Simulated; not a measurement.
# Cu4Sr2O6, PBE +U: a self-consistent calculation at fixed positions

Program: an electronic-structure code (development build), plane waves with its own PAW datasets. The cell matches entry 4124614 of the Crystallography Open Database, at 0.997 times its volume per atom.

## Input

Lengths are in Å, energies in eV and positions fractional. Keys for the starting density, mixing and convergence are left out.

```yaml
crystal:
  lattice:
    - [3.87913442, 0.0, 0.0]
    - [0.0, 10.60880782, 0.0]
    - [0.0, 0.0, 3.27558254]
  atoms:
    - { symbol: Cu, position: [0.75, 0.0711, 0.2456], spin: 1.0 }
    - { symbol: Cu, position: [0.75, 0.4289, 0.2456], spin: 1.0 }
    - { symbol: Cu, position: [0.25, 0.9289, 0.7544], spin: -1.0 }
    - { symbol: Cu, position: [0.25, 0.5711, 0.7544], spin: -1.0 }
    - { symbol: Sr, position: [0.25, 0.25, 0.753] }
    - { symbol: Sr, position: [0.75, 0.75, 0.247] }
    - { symbol: O, position: [0.25, 0.0698, 0.24] }
    - { symbol: O, position: [0.25, 0.4302, 0.24] }
    - { symbol: O, position: [0.75, 0.9302, 0.76] }
    - { symbol: O, position: [0.75, 0.5698, 0.76] }
    - { symbol: O, position: [0.75, 0.25, 0.5095] }
    - { symbol: O, position: [0.25, 0.75, 0.4905] }
kpoints:
  mp_grid: { grid: [5, 2, 6], shift: [0.0, 0.5, 0.0] }
magnetization:
  spin_polarized: true
scf:
  occupations: { method: fermi_dirac }
hamiltonian:
  pseudopotentials: { kind: paw }
  xc: pbe
  hubbard:
    projectors: atomic
    sites: [{ species: Cu, l: d, u: 2.5, j: 0.87 }]
basis:
  ecutwfc: 420
```

## Result

- Free energy: -36989.5623 eV per cell, -3082.4635 eV per atom (its zero depends on the PAW datasets)
- Energy extrapolated to zero smearing: -36989.4749 eV per cell
- Valence electrons: 132
- k-points at the start of the run: 12
- Spin: collinear
- Total spin moment of the cell: about 0.0 μB

Electrons near each atom are the smooth valence density's integral over a sphere (radii in Å: Cu 1.40, Sr 1.40, O 0.95). The spheres may overlap, only waves up to 11 Å⁻¹ are summed, and the values aren't ionic charges. The spin moments are the program's own, from other spheres that don't overlap.

| Atom | Electrons | Spin moment, μB |
|---|---|---|
| Cu 1 | 18.86 | 0.06 |
| Cu 2 | 18.86 | 0.06 |
| Cu 3 | 18.86 | -0.06 |
| Cu 4 | 18.86 | -0.06 |
| Sr 5 | 8.61 | 0.00 |
| Sr 6 | 8.61 | 0.00 |
| O 7 | 5.67 | 0.00 |
| O 8 | 5.67 | 0.00 |
| O 9 | 5.67 | 0.00 |
| O 10 | 5.67 | 0.00 |
| O 11 | 5.73 | 0.02 |
| O 12 | 5.73 | -0.02 |

Long-wave Fourier components of the smooth valence density, as its integral over the cell times exp(-iG·r), in electrons:

| h k l | d, Å | Re | Im |
|---|---|---|---|
| 0 2 0 | 5.304 | 30.9 | 0.00 |
| 1 1 0 | 3.643 | 17.0 | 0.00 |
| 1 -1 0 | 3.643 | -17.0 | 0.00 |
| 0 0 1 | 3.276 | -6.42 | 0.00 |
| 0 1 1 | 3.130 | -22.8 | 0.00 |
| 0 1 -1 | 3.130 | 22.8 | 0.00 |
| 0 2 1 | 2.787 | 9.98 | 0.00 |
| 0 2 -1 | 2.787 | 9.98 | 0.00 |
| 0 4 0 | 2.652 | 1.62 | 0.00 |
| 1 3 0 | 2.613 | 36.8 | 0.00 |
| 1 -3 0 | 2.613 | -36.8 | 0.00 |
| 1 0 1 | 2.503 | 44.3 | 0.00 |
| 1 0 -1 | 2.503 | -44.3 | 0.00 |
| 1 1 1 | 2.436 | -7.55 | 0.00 |

This state isn't known to be the ground state.
